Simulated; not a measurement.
# B4V4Ir4, r2SCAN: a self-consistent calculation at fixed positions

Program: an electronic-structure code (development build), plane waves with its own PAW datasets. The cell is a known structure type with other elements put in, at an estimated volume. It was generated, and needn't be a real material.

## Input

Lengths are in Å, energies in eV and positions fractional. Keys for the starting density, mixing and convergence are left out.

```yaml
crystal:
  lattice:
    - [0.0, 4.33230778, 3.27034653]
    - [0.0, -4.33230778, 3.27034653]
    - [5.00405951, 0.0, -3.27034653]
  atoms:
    - { symbol: B, position: [0.698, 0.314, 0.966] }
    - { symbol: B, position: [0.348, 0.732, 0.034] }
    - { symbol: B, position: [0.482, 0.598, 0.534] }
    - { symbol: B, position: [0.064, 0.948, 0.466] }
    - { symbol: V, position: [0.8667, 0.53984, 0.73014] }
    - { symbol: V, position: [0.8097, 0.13656, 0.26986] }
    - { symbol: V, position: [0.88656, 0.0597, 0.76986] }
    - { symbol: V, position: [0.28984, 0.1167, 0.23014] }
    - { symbol: Ir, position: [0.64864, 0.6168, 0.26544] }
    - { symbol: Ir, position: [0.35136, 0.3832, 0.73456] }
    - { symbol: Ir, position: [0.1332, 0.60136, 0.23456] }
    - { symbol: Ir, position: [0.3668, 0.89864, 0.76544] }
kpoints:
  mp_grid: { grid: [4, 4, 4], shift: [0.0, 0.0, 0.0] }
magnetization:
  spin_polarized: false
scf:
  occupations: { method: fermi_dirac }
  lower_state_search: "off"
hamiltonian:
  pseudopotentials: { kind: paw }
  xc: r2scan
basis:
  ecutwfc: 500
```

## Result

- Free energy: -60093.2055 eV per cell, -5007.7671 eV per atom (its zero depends on the PAW datasets)
- Energy extrapolated to zero smearing: -60093.0344 eV per cell
- Valence electrons: 132
- k-points at the start of the run: 18
- Spin: not polarised

Electrons near each atom are the smooth valence density's integral over a sphere (radii in Å: B 1.15, V 1.40, Ir 1.40). The spheres may overlap, only waves up to 11 Å⁻¹ are summed, and the values aren't ionic charges.

| Atom | Electrons |
|---|---|
| B 1 | 3.45 |
| B 2 | 3.45 |
| B 3 | 3.45 |
| B 4 | 3.45 |
| V 5 | 12.35 |
| V 6 | 12.35 |
| V 7 | 12.35 |
| V 8 | 12.35 |
| Ir 9 | 16.57 |
| Ir 10 | 16.57 |
| Ir 11 | 16.57 |
| Ir 12 | 16.57 |

Long-wave Fourier components of the smooth valence density, as its integral over the cell times exp(-iG·r), in electrons:

| h k l | d, Å | Re | Im |
|---|---|---|---|
| 0 1 0 | 4.628 | -6.33 | 1.70 |
| 0 1 -1 | 4.628 | -1.70 | -6.33 |
| 1 0 0 | 4.628 | -1.70 | -6.33 |
| 1 0 -1 | 4.628 | -6.33 | 1.70 |
| 1 -1 1 | 3.275 | -6.71 | 0.00 |
| 1 -1 -1 | 3.275 | -6.71 | 0.00 |
| 0 1 1 | 2.811 | 5.19 | 2.57 |
| 0 1 -2 | 2.811 | 2.57 | -5.19 |
| 1 0 1 | 2.811 | 2.57 | -5.19 |
| 1 0 -2 | 2.811 | 5.19 | 2.57 |
| 1 1 0 | 2.738 | 2.80 | -4.81 |
| 1 1 -2 | 2.738 | 2.80 | -4.81 |
| 0 2 -1 | 2.610 | 36.6 | -11.4 |
| 2 0 -1 | 2.610 | 36.6 | -11.4 |

This state isn't known to be the ground state.
